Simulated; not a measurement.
# Cu2Ga2S4, r2SCAN: a self-consistent calculation at fixed positions

Program: an electronic-structure code (development build), plane waves with its own PAW datasets. The cell matches entry 9009928 of the Crystallography Open Database, at 0.966 times its volume per atom.

## Input

Lengths are in Å, energies in eV and positions fractional. Keys for the starting density, mixing and convergence are left out.

```yaml
crystal:
  lattice:
    - [-2.64501825, 2.64501825, 5.18030112]
    - [2.64501825, -2.64501825, 5.18030112]
    - [2.64501825, 2.64501825, -5.18030112]
  atoms:
    - { symbol: Cu, position: [0.0, 0.0, 0.0] }
    - { symbol: Cu, position: [0.75, 0.25, 0.5] }
    - { symbol: Ga, position: [0.5, 0.5, 0.0] }
    - { symbol: Ga, position: [0.25, 0.75, 0.5] }
    - { symbol: S, position: [0.375, 0.397, 0.522] }
    - { symbol: S, position: [0.603, 0.125, 0.978] }
    - { symbol: S, position: [0.875, 0.853, 0.478] }
    - { symbol: S, position: [0.147, 0.625, 0.022] }
kpoints:
  mp_grid: { grid: [4, 4, 5], shift: [0.5, 0.5, 0.5] }
magnetization:
  spin_polarized: false
scf:
  occupations: { method: fermi_dirac }
hamiltonian:
  pseudopotentials: { kind: paw }
  xc: r2scan
basis:
  ecutwfc: 500
```

## Result

- Free energy: -24471.5880 eV per cell, -3058.9485 eV per atom (its zero depends on the PAW datasets)
- Energy extrapolated to zero smearing: -24471.5880 eV per cell
- Valence electrons: 88
- k-points at the start of the run: 26
- Spin: not polarised

Electrons near each atom are the smooth valence density's integral over a sphere (radii in Å: Cu 1.40, Ga 1.40, S 1.32). The spheres may overlap, only waves up to 11 Å⁻¹ are summed, and the values aren't ionic charges.

| Atom | Electrons |
|---|---|
| Cu 1 | 18.71 |
| Cu 2 | 18.71 |
| Ga 3 | 12.67 |
| Ga 4 | 12.67 |
| S 5 | 5.58 |
| S 6 | 5.58 |
| S 7 | 5.58 |
| S 8 | 5.58 |

Long-wave Fourier components of the smooth valence density, as its integral over the cell times exp(-iG·r), in electrons:

| h k l | d, Å | Re | Im |
|---|---|---|---|
| 0 1 0 | 4.711 | 5.19 | -5.19 |
| 0 1 -1 | 4.711 | 5.19 | 5.19 |
| 1 0 0 | 4.711 | 5.19 | 5.19 |
| 1 0 -1 | 4.711 | 5.19 | -5.19 |
| 1 1 0 | 3.033 | 47.5 | 10.7 |
| 0 2 -1 | 3.033 | 47.5 | -10.7 |
| 1 1 -2 | 3.033 | 47.5 | 10.7 |
| 2 0 -1 | 3.033 | 47.5 | -10.7 |
| 1 2 -2 | 2.892 | 6.05 | -6.05 |
| 1 2 -1 | 2.892 | 6.05 | 6.05 |
| 2 1 -1 | 2.892 | 6.05 | -6.05 |
| 2 1 -2 | 2.892 | 6.05 | 6.05 |
| 1 -1 1 | 2.645 | 36.3 | 0.00 |
| 1 -1 -1 | 2.645 | 36.3 | 0.00 |

This state isn't known to be the ground state.
